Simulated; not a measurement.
# PbGeSe4Sn2, PBE: a self-consistent calculation at fixed positions

Program: an electronic-structure code (development build), plane waves with its own PAW datasets. The cell is a known structure type with other elements put in, then strained and with its atoms displaced. It was generated, and needn't be a real material.

## Input

Lengths are in Å, energies in eV and positions fractional. Keys for the starting density, mixing and convergence are left out.

```yaml
crystal:
  lattice:
    - [-3.42213, 3.443024, 4.146212]
    - [3.409692, -3.457061, 4.147555]
    - [3.515034, 3.549964, -4.158009]
  atoms:
    - { symbol: Pb, position: [0.013943, 0.989218, 0.986406] }
    - { symbol: Ge, position: [0.494972, 0.51236, 0.978241] }
    - { symbol: Se, position: [0.487626, 0.470485, 0.616054] }
    - { symbol: Se, position: [0.527225, 0.137074, 0.010578] }
    - { symbol: Se, position: [0.867555, 0.826484, 0.39088] }
    - { symbol: Se, position: [0.157004, 0.502452, 0.024428] }
    - { symbol: Sn, position: [0.759619, 0.2594, 0.519651] }
    - { symbol: Sn, position: [0.28202, 0.762436, 0.517966] }
kpoints:
  mp_grid: { grid: [4, 4, 4], shift: [0.5, 0.0, 0.5] }
magnetization:
  spin_polarized: false
scf:
  occupations: { method: fermi_dirac }
  lower_state_search: "off"
hamiltonian:
  pseudopotentials: { kind: paw }
  xc: pbe
total_charge: -2
basis:
  ecutwfc: 420
```

## Result

- Free energy: -50103.1390 eV per cell, -6262.8924 eV per atom (its zero depends on the PAW datasets)
- Energy extrapolated to zero smearing: -50103.0547 eV per cell
- Valence electrons: 122
- k-points at the start of the run: 32
- Spin: not polarised

Electrons near each atom are the smooth valence density's integral over a sphere (radii in Å: Pb 1.40, Ge 1.40, Se 1.40, Sn 1.40). The spheres may overlap, only waves up to 11 Å⁻¹ are summed, and the values aren't ionic charges.

| Atom | Electrons |
|---|---|
| Pb 1 | 11.98 |
| Ge 2 | 13.44 |
| Se 3 | 15.42 |
| Se 4 | 15.22 |
| Se 5 | 15.24 |
| Se 6 | 15.32 |
| Sn 7 | 12.45 |
| Sn 8 | 12.53 |

Long-wave Fourier components of the smooth valence density, as its integral over the cell times exp(-iG·r), in electrons:

| h k l | d, Å | Re | Im |
|---|---|---|---|
| 0 1 -1 | 5.354 | -9.42 | -3.98 |
| 1 0 0 | 5.337 | -13.2 | -1.15 |
| 1 0 -1 | 5.322 | -8.03 | -1.53 |
| 0 1 0 | 5.307 | -12.8 | 1.10 |
| 0 0 1 | 4.986 | 6.74 | 2.59 |
| 1 -1 0 | 4.855 | 8.71 | -1.35 |
| 1 1 -1 | 4.147 | -26.5 | -4.08 |
| 1 -1 1 | 3.495 | 3.10 | 6.31 |
| 1 -1 -1 | 3.461 | 3.53 | 1.92 |
| 1 1 -2 | 3.195 | 26.4 | 29.2 |
| 1 1 0 | 3.181 | 29.5 | 28.8 |
| 0 2 -1 | 3.154 | 38.4 | -33.9 |
| 2 0 -1 | 3.153 | 28.6 | -37.2 |
| 0 1 -2 | 2.953 | 7.49 | -21.5 |

This state isn't known to be the ground state.
